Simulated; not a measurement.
# Co4As4, PBE: a self-consistent calculation at fixed positions

Program: an electronic-structure code (development build), plane waves with its own PAW datasets. The cell matches entry 9007663 of the Crystallography Open Database, at 1.018 times its volume per atom.

## Input

Lengths are in Å, energies in eV and positions fractional. Keys for the starting density, mixing and convergence are left out.

```yaml
crystal:
  lattice:
    - [5.316978, 0.0, 0.0]
    - [0.0, 5.902221, 0.0]
    - [0.0, 0.0, 3.508942]
  atoms:
    - { symbol: Co, position: [0.002, 0.2003, 0.25] }
    - { symbol: Co, position: [0.998, 0.7997, 0.75] }
    - { symbol: Co, position: [0.498, 0.7003, 0.75] }
    - { symbol: Co, position: [0.502, 0.2997, 0.25] }
    - { symbol: As, position: [0.1996, 0.5867, 0.2506] }
    - { symbol: As, position: [0.8004, 0.4133, 0.7506] }
    - { symbol: As, position: [0.3004, 0.0867, 0.7506] }
    - { symbol: As, position: [0.6996, 0.9133, 0.2506] }
kpoints:
  mp_grid: { grid: [4, 3, 5], shift: [0.0, 0.0, 0.5] }
magnetization:
  spin_polarized: false
scf:
  occupations: { method: cold, width: 0.0916 }
  lower_state_search: "off"
hamiltonian:
  pseudopotentials: { kind: paw }
  xc: pbe
basis:
  ecutwfc: 420
```

## Result

- Free energy: -39931.3822 eV per cell, -4991.4228 eV per atom (its zero depends on the PAW datasets)
- Energy extrapolated to zero smearing: -39931.3794 eV per cell
- Valence electrons: 128
- k-points at the start of the run: 18
- Spin: not polarised

Electrons near each atom are the smooth valence density's integral over a sphere (radii in Å: Co 1.39, As 1.40). The spheres may overlap, only waves up to 11 Å⁻¹ are summed, and the values aren't ionic charges.

| Atom | Electrons |
|---|---|
| Co 1 | 17.06 |
| Co 2 | 17.06 |
| Co 3 | 17.06 |
| Co 4 | 17.06 |
| As 5 | 14.35 |
| As 6 | 14.35 |
| As 7 | 14.35 |
| As 8 | 14.35 |

Long-wave Fourier components of the smooth valence density, as the integral over the cell of the density times exp(-iG·r), in electrons:

| h k l | d, Å | Re | Im |
|---|---|---|---|
| 1 1 0 | 3.950 | 5.01 | 0.00 |
| 1 -1 0 | 3.950 | 5.01 | 0.00 |
| 0 1 1 | 3.016 | -27.4 | -0.08 |
| 0 1 -1 | 3.016 | 27.4 | -0.08 |
| 0 2 0 | 2.951 | -22.3 | 0.00 |
| 2 0 0 | 2.659 | 17.5 | 0.00 |
| 1 1 1 | 2.623 | 29.4 | -0.11 |
| 1 1 -1 | 2.623 | -29.4 | -0.11 |
| 1 -1 1 | 2.623 | 29.4 | -0.11 |
| 1 -1 -1 | 2.623 | -29.4 | -0.11 |
| 1 2 0 | 2.580 | -30.6 | 0.00 |
| 1 -2 0 | 2.580 | 30.6 | 0.00 |
| 2 1 0 | 2.424 | 9.51 | 0.00 |
| 2 -1 0 | 2.424 | -9.51 | 0.00 |

This state isn't known to be the ground state. Spin polarisation was switched off, and a magnetic state may lie much lower.
